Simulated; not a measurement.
# OHCl, PBEsol: a self-consistent calculation at fixed positions

Program: an electronic-structure code (development build), plane waves with its own PAW datasets. The system is an isolated atom, molecule or cluster in a periodic box.

## Input

Lengths are in Å, energies in eV and positions fractional. Keys for the starting density, mixing and convergence are left out.

```yaml
crystal:
  lattice:
    - [11.270821, 0.0, 0.0]
    - [0.0, 12.036468, 0.0]
    - [0.0, 0.0, 10.937354]
  atoms:
    - { symbol: O, position: [0.468603725, 0.565094828, 0.49224947] }
    - { symbol: H, position: [0.543717164, 0.572741613, 0.470194362] }
    - { symbol: Cl, position: [0.456282836, 0.427258387, 0.529805638] }
kpoints:
  mp_grid: { grid: [1, 1, 1], shift: [0.0, 0.0, 0.0] }
magnetization:
  spin_polarized: false
scf:
  occupations: { method: fermi_dirac }
  lower_state_search: "off"
hamiltonian:
  pseudopotentials: { kind: paw }
  xc: pbesol
basis:
  ecutwfc: 420
```

## Result

- Free energy: -1635.2557 eV per cell, -545.0852 eV per atom (its zero depends on the PAW datasets)
- Energy extrapolated to zero smearing: -1635.2557 eV per cell
- Valence electrons: 14
- k-points at the start of the run: 1
- Spin: not polarised

Electrons near each atom are the smooth valence density's integral over a sphere (radii in Å: O 0.95, H 0.66, Cl 1.28). The spheres may overlap, only waves up to 11 Å⁻¹ are summed, and the values aren't ionic charges.

| Atom | Electrons |
|---|---|
| O 1 | 5.86 |
| H 2 | 1.29 |
| Cl 3 | 6.32 |

Long-wave Fourier components of the smooth valence density, as its integral over the cell times exp(-iG·r), in electrons:

| h k l | d, Å | Re | Im |
|---|---|---|---|
| 0 1 0 | 12.037 | -12.3 | -0.21 |
| 1 0 0 | 11.271 | -13.1 | -2.83 |
| 0 0 1 | 10.937 | -13.3 | 0.81 |
| 1 1 0 | 8.227 | 11.1 | 2.54 |
| 1 -1 0 | 8.227 | 11.8 | 2.40 |
| 0 1 1 | 8.095 | 12.3 | -0.61 |
| 0 1 -1 | 8.095 | 11.0 | 0.77 |
| 1 0 1 | 7.849 | 12.6 | 1.95 |
| 1 0 -1 | 7.849 | 12.1 | 3.39 |
| 1 1 1 | 6.575 | -11.4 | -1.82 |
| 1 1 -1 | 6.575 | -9.72 | -2.76 |
| 1 -1 1 | 6.575 | -10.8 | -1.62 |
| 1 -1 -1 | 6.575 | -11.5 | -3.12 |
| 0 2 0 | 6.018 | 7.88 | -0.02 |

This state isn't known to be the ground state.
